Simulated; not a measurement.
# BrH3Ca2, r2SCAN: a self-consistent calculation at fixed positions

Program: an electronic-structure code (development build), plane waves with its own PAW datasets. The cell is a known structure type with other elements put in, at an estimated volume. It was generated, and needn't be a real material.

## Input

Lengths are in Å, energies in eV and positions fractional. Keys for the starting density, mixing and convergence are left out.

```yaml
crystal:
  lattice:
    - [2.06208, 3.571627, 0.0]
    - [-2.06208, 3.571627, 0.0]
    - [0.0, 0.0, 6.993609]
  atoms:
    - { symbol: Br, position: [0.0, 0.0, 0.5] }
    - { symbol: H, position: [0.3333, 0.3334, 0.1455] }
    - { symbol: H, position: [0.6667, 0.6666, 0.8545] }
    - { symbol: H, position: [0.0, 0.0, 0.0] }
    - { symbol: Ca, position: [0.3333, 0.3334, 0.80057] }
    - { symbol: Ca, position: [0.6667, 0.6666, 0.19943] }
kpoints:
  mp_grid: { grid: [5, 5, 3], shift: [0.0, 0.0, 0.0] }
magnetization:
  spin_polarized: false
scf:
  occupations: { method: fermi_dirac }
  lower_state_search: "off"
hamiltonian:
  pseudopotentials: { kind: paw }
  xc: r2scan
total_charge: 1
basis:
  ecutwfc: 500
```

## Result

- Free energy: -6494.3654 eV per cell, -1082.3942 eV per atom (its zero depends on the PAW datasets)
- Energy extrapolated to zero smearing: -6494.3329 eV per cell
- Valence electrons: 29
- k-points at the start of the run: 24
- Spin: not polarised

Electrons near each atom are the smooth valence density's integral over a sphere (radii in Å: Br 1.40, H 0.66, Ca 1.40). The spheres may overlap, only waves up to 11 Å⁻¹ are summed, and the values aren't ionic charges.

| Atom | Electrons |
|---|---|
| Br 1 | 6.04 |
| H 2 | 0.60 |
| H 3 | 0.60 |
| H 4 | 0.50 |
| Ca 5 | 8.24 |
| Ca 6 | 8.24 |

Long-wave Fourier components of the smooth valence density, as its integral over the cell times exp(-iG·r), in electrons:

| h k l | d, Å | Re | Im |
|---|---|---|---|
| 0 0 1 | 6.994 | 1.47 | 0.00 |
| 0 1 0 | 3.572 | -2.66 | 0.00 |
| 1 0 0 | 3.572 | -2.65 | 0.00 |
| 1 1 0 | 3.572 | -2.65 | 0.00 |
| 0 0 2 | 3.497 | -5.95 | 0.00 |
| 0 1 1 | 3.181 | 3.69 | 0.00 |
| 0 1 -1 | 3.181 | -13.3 | 0.00 |
| 1 0 1 | 3.181 | 3.69 | 0.00 |
| 1 0 -1 | 3.181 | -13.3 | 0.00 |
| 1 1 1 | 3.181 | -13.3 | 0.00 |
| 1 1 -1 | 3.181 | 3.69 | 0.00 |
| 0 1 2 | 2.499 | 10.2 | 0.00 |
| 0 1 -2 | 2.499 | 2.50 | 0.00 |
| 1 0 2 | 2.499 | 10.2 | 0.00 |

This state isn't known to be the ground state.
